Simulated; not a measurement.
# Fe2Se2Tl, a composed functional: a self-consistent calculation at fixed positions

Program: an electronic-structure code (development build), plane waves with its own PAW datasets. The cell is a known structure type with other elements put in, then strained and with its atoms displaced. It was generated, and needn't be a real material.

## Input

Lengths are in Å, energies in eV and positions fractional. Keys for the starting density, mixing and convergence are left out.

```yaml
crystal:
  lattice:
    - [-0.019816, 4.069799, -0.13223]
    - [4.056923, -0.019816, -0.009416]
    - [2.034884, 2.254325, -6.669973]
  atoms:
    - { symbol: Fe, position: [0.75131, 0.254525, 0.531694] }
    - { symbol: Fe, position: [0.26018, 0.730763, 0.559031] }
    - { symbol: Se, position: [0.357557, 0.39092, 0.264354] }
    - { symbol: Se, position: [0.69259, 0.669304, 0.701262] }
    - { symbol: Tl, position: [0.974519, 0.988122, 0.019297] }
kpoints:
  mp_grid: { grid: [5, 5, 3], shift: [0.0, 0.5, 0.0] }
magnetization:
  spin_polarized: false
scf:
  occupations: { method: methfessel_paxton, width: 0.0328 }
  lower_state_search: "off"
hamiltonian:
  pseudopotentials: { kind: paw }
  xc: { exchange: r2scan, correlation: pbesol }
basis:
  ecutwfc: 500
```

## Result

- Free energy: -31418.7610 eV per cell, -6283.7522 eV per atom (its zero depends on the PAW datasets)
- Energy extrapolated to zero smearing: -31418.7610 eV per cell
- Valence electrons: 77
- k-points at the start of the run: 38
- Spin: not polarised

Electrons near each atom are the smooth valence density's integral over a sphere (radii in Å: Fe 1.40, Se 1.40, Tl 1.40). The spheres may overlap, only waves up to 11 Å⁻¹ are summed, and the values aren't ionic charges.

| Atom | Electrons |
|---|---|
| Fe 1 | 15.60 |
| Fe 2 | 15.69 |
| Se 3 | 14.95 |
| Se 4 | 15.51 |
| Tl 5 | 11.16 |

Long-wave Fourier components of the smooth valence density, as its integral over the cell times exp(-iG·r), in electrons:

| h k l | d, Å | Re | Im |
|---|---|---|---|
| 0 0 1 | 6.588 | -22.9 | 6.29 |
| 1 0 1 | 3.958 | -7.43 | 0.37 |
| 0 1 1 | 3.883 | -7.23 | 0.94 |
| 0 1 0 | 3.871 | -9.06 | 3.55 |
| 1 0 0 | 3.811 | -4.42 | 3.27 |
| 0 0 2 | 3.294 | 6.50 | -19.2 |
| 1 0 2 | 3.088 | 20.8 | 3.08 |
| 0 1 2 | 2.988 | 28.0 | -1.74 |
| 0 1 -1 | 2.972 | 28.3 | -3.05 |
| 1 0 -1 | 2.887 | 24.5 | -3.78 |
| 1 -1 0 | 2.885 | 5.32 | 3.05 |
| 1 1 1 | 2.856 | 5.37 | 1.82 |
| 1 -1 1 | 2.687 | 25.3 | -7.81 |
| 1 1 2 | 2.671 | 23.2 | -11.2 |

This state isn't known to be the ground state.
